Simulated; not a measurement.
# Ag2O2Ti, PBE +U with spin-orbit coupling: a self-consistent calculation at fixed positions

Program: an electronic-structure code (development build), plane waves with its own PAW datasets. The cell is a known structure type with other elements put in, at an estimated volume. It was generated, and needn't be a real material.

## Input

Lengths are in Å, energies in eV and positions fractional. Keys for the starting density, mixing and convergence are left out.

```yaml
crystal:
  lattice:
    - [2.937742, 0.0, 0.0]
    - [-1.468871, 2.544162, 0.0]
    - [-1.468871, 0.848054, 8.0936]
  atoms:
    - { symbol: Ag, position: [0.2137, 0.7863, 0.6411] }
    - { symbol: Ag, position: [0.7863, 0.2137, 0.3589] }
    - { symbol: O, position: [0.3762, 0.6238, 0.1286] }
    - { symbol: O, position: [0.6238, 0.3762, 0.8714] }
    - { symbol: Ti, position: [0.0, 0.0, 0.0], spin: 1, spin_axis: [0.13054, 0.94441, 0.30174] }
kpoints:
  mp_grid: { grid: [7, 7, 3], shift: [0.5, 0.5, 0.5] }
magnetization:
  noncollinear: true
  spin_orbit: true
scf:
  occupations: { method: fermi_dirac }
hamiltonian:
  pseudopotentials: { kind: paw_fr }
  xc: pbe
  hubbard:
    projectors: all-electron-ortho-atomic
    sites: [{ species: Ti, l: d, u_eff: 4.26 }]
basis:
  ecutwfc: 420
```

## Result

- Free energy: -18819.0930 eV per cell, -3763.8186 eV per atom (its zero depends on the PAW datasets)
- Energy extrapolated to zero smearing: -18819.0796 eV per cell
- Valence electrons: 62
- k-points at the start of the run: 74
- Spin: spinor wavefunctions
- Total spin moment of the cell: about (0.0, 0.8, 0.3) μB

Electrons near each atom are the smooth valence density's integral over a sphere (radii in Å: Ag 1.40, O 0.95, Ti 1.40). The spheres may overlap, only waves up to 11 Å⁻¹ are summed, and the values aren't ionic charges. The spin moments are the program's own, under a smooth weight round each atom that overlaps its neighbours', so an atom can show some of a neighbour's spin and they needn't add up to the total.

| Atom | Electrons | Spin moment (x, y, z), μB |
|---|---|---|
| Ag 1 | 18.05 | 0.00, 0.00, 0.00 |
| Ag 2 | 18.05 | 0.00, 0.00, 0.00 |
| O 3 | 5.81 | 0.00, 0.10, 0.04 |
| O 4 | 5.81 | 0.00, 0.10, 0.04 |
| Ti 5 | 11.96 | 0.01, 0.63, 0.24 |

Eigenvalues of the Hubbard occupation matrices (spin and orbital together):

- Ti 5 3d: 0.09 0.11 0.11 0.12 0.13 0.23 0.23 0.24 0.26 0.84

Long-wave Fourier components of the smooth valence density, as its integral over the cell times exp(-iG·r), in electrons:

| h k l | d, Å | Re | Im |
|---|---|---|---|
| 0 0 1 | 8.094 | -3.62 | 0.00 |
| 0 0 2 | 4.047 | 2.42 | 0.00 |
| 0 0 3 | 2.698 | 20.9 | 0.00 |
| 0 1 0 | 2.530 | 5.52 | 0.00 |
| 1 0 0 | 2.530 | 5.61 | 0.00 |
| 1 -1 -1 | 2.530 | 5.61 | 0.00 |
| 0 1 1 | 2.490 | -13.2 | 0.00 |
| 1 0 -1 | 2.490 | -13.1 | 0.00 |
| 1 -1 0 | 2.490 | -13.1 | 0.00 |
| 0 1 -1 | 2.346 | 10.8 | 0.00 |
| 1 0 1 | 2.346 | 10.9 | 0.00 |
| 1 -1 -2 | 2.346 | 10.9 | 0.00 |
| 0 1 2 | 2.254 | 28.4 | 0.00 |
| 1 0 -2 | 2.254 | 28.5 | 0.00 |

A later search on this cell and these settings reached a state 2.4 meV per atom lower, so the state above isn't the ground state.
